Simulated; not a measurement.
# S8Pd2U4, PBE: a self-consistent calculation at fixed positions

Program: an electronic-structure code (development build), plane waves with its own PAW datasets. The cell matches entry 1529792 of the Crystallography Open Database, at 1.035 times its volume per atom.

## Input

Lengths are in Å, energies in eV and positions fractional. Keys for the starting density, mixing and convergence are left out.

```yaml
crystal:
  lattice:
    - [-5.42364, 0.0, 4.238278]
    - [5.42364, 0.0, 4.238278]
    - [0.0, 6.648953, 4.238278]
  atoms:
    - { symbol: S, position: [0.9917, 0.5503, 0.7518] }
    - { symbol: S, position: [0.3021, 0.7435, 0.2482] }
    - { symbol: S, position: [0.3003, 0.2417, 0.2518] }
    - { symbol: S, position: [0.4935, 0.5521, 0.7482] }
    - { symbol: Pd, position: [0.0, 0.0, 0.0] }
    - { symbol: Pd, position: [0.75, 0.25, 0.5] }
    - { symbol: U, position: [0.9299, 0.8355, 0.4446] }
    - { symbol: U, position: [0.2801, 0.3745, 0.5554] }
    - { symbol: U, position: [0.5855, 0.1799, 0.9446] }
    - { symbol: U, position: [0.1245, 0.5301, 0.0554] }
    - { symbol: S, position: [0.7767, 0.1163, 0.2208] }
    - { symbol: S, position: [0.3371, 0.9975, 0.7792] }
    - { symbol: S, position: [0.8663, 0.0267, 0.7208] }
    - { symbol: S, position: [0.7475, 0.5871, 0.2792] }
kpoints:
  mp_grid: { grid: [3, 3, 3], shift: [0.0, 0.0, 0.5] }
magnetization:
  spin_polarized: false
scf:
  occupations: { method: fermi_dirac }
  lower_state_search: "off"
hamiltonian:
  pseudopotentials: { kind: paw }
  xc: pbe
basis:
  ecutwfc: 420
```

## Result

- Free energy: -77540.9015 eV per cell, -5538.6358 eV per atom (its zero depends on the PAW datasets)
- Energy extrapolated to zero smearing: -77540.1766 eV per cell
- Valence electrons: 140
- k-points at the start of the run: 8
- Spin: not polarised

Electrons near each atom are the smooth valence density's integral over a sphere (radii in Å: S 1.32, Pd 1.40, U 1.40). The spheres may overlap, only waves up to 11 Å⁻¹ are summed, and the values aren't ionic charges.

| Atom | Electrons |
|---|---|
| S 1 | 5.41 |
| S 2 | 5.41 |
| S 3 | 5.41 |
| S 4 | 5.41 |
| Pd 5 | 17.35 |
| Pd 6 | 17.35 |
| U 7 | 10.83 |
| U 8 | 10.83 |
| U 9 | 10.83 |
| U 10 | 10.83 |
| S 11 | 5.44 |
| S 12 | 5.44 |
| S 13 | 5.44 |
| S 14 | 5.44 |

Long-wave Fourier components of the smooth valence density, as the integral over the cell of the density times exp(-iG·r), in electrons:

| h k l | d, Å | Re | Im |
|---|---|---|---|
| 0 1 0 | 5.968 | 7.90 | -20.4 |
| 0 1 1 | 5.968 | 20.4 | 7.90 |
| 1 0 0 | 5.968 | 20.4 | 7.90 |
| 1 0 1 | 5.968 | 7.90 | -20.4 |
| 1 -1 1 | 4.203 | 0.90 | 0.00 |
| 1 -1 -1 | 4.203 | 0.90 | 0.00 |
| 0 1 2 | 3.693 | 5.94 | -7.49 |
| 0 1 -1 | 3.693 | 7.49 | 5.94 |
| 1 0 2 | 3.693 | 7.49 | 5.94 |
| 1 0 -1 | 3.693 | 5.94 | -7.49 |
| 1 1 0 | 3.574 | 21.4 | 23.5 |
| 1 1 2 | 3.574 | 21.4 | 23.5 |
| 0 2 1 | 3.340 | 28.6 | -5.15 |
| 2 0 1 | 3.340 | 28.6 | -5.15 |

This state isn't known to be the ground state.
